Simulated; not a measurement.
# Ag3Er3Ge3, PBE: a self-consistent calculation at fixed positions

Program: an electronic-structure code (development build), plane waves with its own PAW datasets. The cell is strained, with displaced atoms. It was generated, and needn't be a real material.

## Input

Lengths are in Å, energies in eV and positions fractional. Keys for the starting density, mixing and convergence are left out.

```yaml
crystal:
  lattice:
    - [3.607982, 6.147882, 0.058393]
    - [-3.602371, 6.144642, -0.021014]
    - [0.04691, 0.012749, 4.296339]
  atoms:
    - { symbol: Ag, position: [0.998546, 0.993036, 0.017838] }
    - { symbol: Ag, position: [0.335952, 0.315608, 0.504001] }
    - { symbol: Ag, position: [0.637686, 0.658616, 0.540176] }
    - { symbol: Er, position: [0.578484, 0.441012, 0.033564] }
    - { symbol: Er, position: [0.410573, 0.994269, 0.99612] }
    - { symbol: Er, position: [0.022729, 0.564938, 0.021355] }
    - { symbol: Ge, position: [0.258668, 0.77752, 0.513424] }
    - { symbol: Ge, position: [0.744492, 0.005733, 0.499838] }
    - { symbol: Ge, position: [0.930383, 0.28718, 0.482194] }
kpoints:
  mp_grid: { grid: [3, 3, 4], shift: [0.0, 0.5, 0.0] }
magnetization:
  spin_polarized: false
scf:
  occupations: { method: fermi_dirac }
  lower_state_search: "off"
hamiltonian:
  pseudopotentials: { kind: paw }
  xc: pbe
basis:
  ecutwfc: 420
```

## Result

- Free energy: -71917.3843 eV per cell, -7990.8205 eV per atom (its zero depends on the PAW datasets)
- Energy extrapolated to zero smearing: -71916.5388 eV per cell
- Valence electrons: 165
- k-points at the start of the run: 19
- Spin: not polarised

Electrons near each atom are the smooth valence density's integral over a sphere (radii in Å: Ag 1.40, Er 1.40, Ge 1.40). The spheres may overlap, only waves up to 11 Å⁻¹ are summed, and the values aren't ionic charges.

| Atom | Electrons |
|---|---|
| Ag 1 | 18.17 |
| Ag 2 | 18.19 |
| Ag 3 | 18.43 |
| Er 4 | 20.10 |
| Er 5 | 20.06 |
| Er 6 | 19.97 |
| Ge 7 | 13.00 |
| Ge 8 | 12.82 |
| Ge 9 | 12.95 |

Long-wave Fourier components of the smooth valence density, as its integral over the cell times exp(-iG·r), in electrons:

| h k l | d, Å | Re | Im |
|---|---|---|---|
| 1 0 0 | 6.221 | -6.89 | -0.09 |
| 0 1 0 | 6.216 | -3.81 | 0.50 |
| 1 1 0 | 6.146 | 3.75 | -7.29 |
| 0 0 1 | 4.295 | 2.73 | -3.40 |
| 1 -1 0 | 3.604 | 5.21 | -7.40 |
| 1 0 1 | 3.571 | 10.4 | -10.7 |
| 2 1 0 | 3.563 | 14.7 | 22.9 |
| 1 2 0 | 3.561 | 15.9 | 2.28 |
| 0 1 -1 | 3.560 | 8.86 | 1.18 |
| 1 1 1 | 3.531 | 5.51 | -2.22 |
| 1 1 -1 | 3.511 | -0.78 | 5.70 |
| 0 1 1 | 3.508 | -1.10 | 5.79 |
| 1 0 -1 | 3.499 | 9.17 | -1.33 |
| 2 0 0 | 3.110 | 20.3 | 3.66 |

This state isn't known to be the ground state.
